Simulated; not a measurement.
# Pd3LuB, PBE: a self-consistent calculation at fixed positions

Program: an electronic-structure code (development build), plane waves with its own PAW datasets. The cell is strained, with displaced atoms. It was generated, and needn't be a real material.

## Input

Lengths are in Å, energies in eV and positions fractional. Keys for the starting density, mixing and convergence are left out.

```yaml
crystal:
  lattice:
    - [4.134709, -0.040316, -0.024803]
    - [-0.040316, 4.059258, -0.023133]
    - [-0.024803, -0.023133, 4.227968]
  atoms:
    - { symbol: Pd, position: [0.024227, 0.513063, 0.547486] }
    - { symbol: Pd, position: [0.535555, 0.958106, 0.458748] }
    - { symbol: Pd, position: [0.530046, 0.524319, 0.014792] }
    - { symbol: Lu, position: [0.985783, 0.989163, 0.010809] }
    - { symbol: B, position: [0.512675, 0.379068, 0.498731] }
kpoints:
  mp_grid: { grid: [4, 5, 4], shift: [0.0, 0.0, 0.0] }
magnetization:
  spin_polarized: false
scf:
  occupations: { method: fermi_dirac }
  lower_state_search: "off"
hamiltonian:
  pseudopotentials: { kind: paw }
  xc: pbe
basis:
  ecutwfc: 420
```

## Result

- Free energy: -35808.3406 eV per cell, -7161.6681 eV per atom (its zero depends on the PAW datasets)
- Energy extrapolated to zero smearing: -35808.2881 eV per cell
- Valence electrons: 82
- k-points at the start of the run: 42
- Spin: not polarised

Electrons near each atom are the smooth valence density's integral over a sphere (radii in Å: Pd 1.40, Lu 1.40, B 1.15). The spheres may overlap, only waves up to 11 Å⁻¹ are summed, and the values aren't ionic charges.

| Atom | Electrons |
|---|---|
| Pd 1 | 17.62 |
| Pd 2 | 17.96 |
| Pd 3 | 17.64 |
| Lu 4 | 23.03 |
| B 5 | 3.75 |

Long-wave Fourier components of the smooth valence density, as its integral over the cell times exp(-iG·r), in electrons:

| h k l | d, Å | Re | Im |
|---|---|---|---|
| 0 0 1 | 4.228 | 4.90 | -2.18 |
| 1 0 0 | 4.134 | 4.26 | 5.60 |
| 0 1 0 | 4.059 | 4.11 | 6.93 |
| 1 0 -1 | 2.974 | 5.45 | -3.38 |
| 0 1 -1 | 2.945 | 6.03 | 6.44 |
| 1 0 1 | 2.938 | 8.39 | 8.92 |
| 1 -1 0 | 2.925 | 7.67 | 5.04 |
| 0 1 1 | 2.911 | 7.42 | -6.14 |
| 1 1 0 | 2.868 | 5.89 | 1.93 |
| 1 -1 -1 | 2.406 | 39.6 | -1.68 |
| 1 -1 1 | 2.405 | 41.4 | -6.70 |
| 1 1 -1 | 2.392 | 41.1 | -1.06 |
| 1 1 1 | 2.356 | 38.8 | -5.14 |
| 0 0 2 | 2.114 | 35.1 | -3.80 |

This state isn't known to be the ground state.
